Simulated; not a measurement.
# Ba3As4Li4, PBE: a self-consistent calculation at fixed positions

Program: an electronic-structure code (development build), plane waves with its own PAW datasets. The cell is strained, with displaced atoms. It was generated, and needn't be a real material.

## Input

Lengths are in Å, energies in eV and positions fractional. Keys for the starting density, mixing and convergence are left out.

```yaml
crystal:
  lattice:
    - [0.069099, 7.194581, -0.041924]
    - [4.70772, 0.045306, 0.001533]
    - [2.38586, 3.665655, -7.779441]
  atoms:
    - { symbol: Ba, position: [0.989656, 0.018853, 0.99597] }
    - { symbol: Ba, position: [0.662918, 0.172515, 0.692394] }
    - { symbol: Ba, position: [0.354621, 0.866906, 0.264331] }
    - { symbol: As, position: [0.659877, 0.517615, 0.002155] }
    - { symbol: As, position: [0.337096, 0.512577, 0.965082] }
    - { symbol: As, position: [0.224701, 0.211167, 0.578422] }
    - { symbol: As, position: [0.748188, 0.78592, 0.441543] }
    - { symbol: Li, position: [0.62202, 0.287539, 0.355247] }
    - { symbol: Li, position: [0.058986, 0.322918, 0.375182] }
    - { symbol: Li, position: [0.343639, 0.692768, 0.66841] }
    - { symbol: Li, position: [0.939036, 0.687226, 0.666522] }
kpoints:
  mp_grid: { grid: [3, 4, 3], shift: [0.5, 0.0, 0.5] }
magnetization:
  spin_polarized: false
scf:
  occupations: { method: fermi_dirac }
  lower_state_search: "off"
hamiltonian:
  pseudopotentials: { kind: paw }
  xc: pbe
basis:
  ecutwfc: 420
```

## Result

- Free energy: -38101.3648 eV per cell, -3463.7604 eV per atom (its zero depends on the PAW datasets)
- Energy extrapolated to zero smearing: -38101.3516 eV per cell
- Valence electrons: 102
- k-points at the start of the run: 19
- Spin: not polarised

Electrons near each atom are the smooth valence density's integral over a sphere (radii in Å: Ba 1.40, As 1.40, Li 1.40). The spheres may overlap, only waves up to 11 Å⁻¹ are summed, and the values aren't ionic charges.

| Atom | Electrons |
|---|---|
| Ba 1 | 7.38 |
| Ba 2 | 7.46 |
| Ba 3 | 7.40 |
| As 4 | 14.09 |
| As 5 | 14.07 |
| As 6 | 14.09 |
| As 7 | 14.09 |
| Li 8 | 2.73 |
| Li 9 | 2.68 |
| Li 10 | 2.81 |
| Li 11 | 2.66 |

Long-wave Fourier components of the smooth valence density, as its integral over the cell times exp(-iG·r), in electrons:

| h k l | d, Å | Re | Im |
|---|---|---|---|
| 0 0 1 | 7.759 | 0.50 | 4.88 |
| 1 0 1 | 6.556 | -3.97 | -0.55 |
| 1 0 0 | 6.497 | -12.0 | 0.70 |
| 0 1 0 | 4.505 | -9.49 | 0.82 |
| 0 1 1 | 4.503 | -11.0 | -0.52 |
| 1 0 2 | 4.223 | -11.5 | 1.68 |
| 1 0 -1 | 4.176 | -13.6 | -2.43 |
| 1 1 1 | 3.974 | 27.1 | 1.22 |
| 1 -1 0 | 3.905 | 28.2 | 3.21 |
| 0 0 2 | 3.879 | 31.1 | 1.04 |
| 2 0 1 | 3.597 | 15.9 | 1.83 |
| 1 1 2 | 3.545 | -6.73 | 0.43 |
| 1 1 0 | 3.529 | -1.58 | -3.07 |
| 1 -1 1 | 3.498 | -1.14 | 2.78 |

This state isn't known to be the ground state.
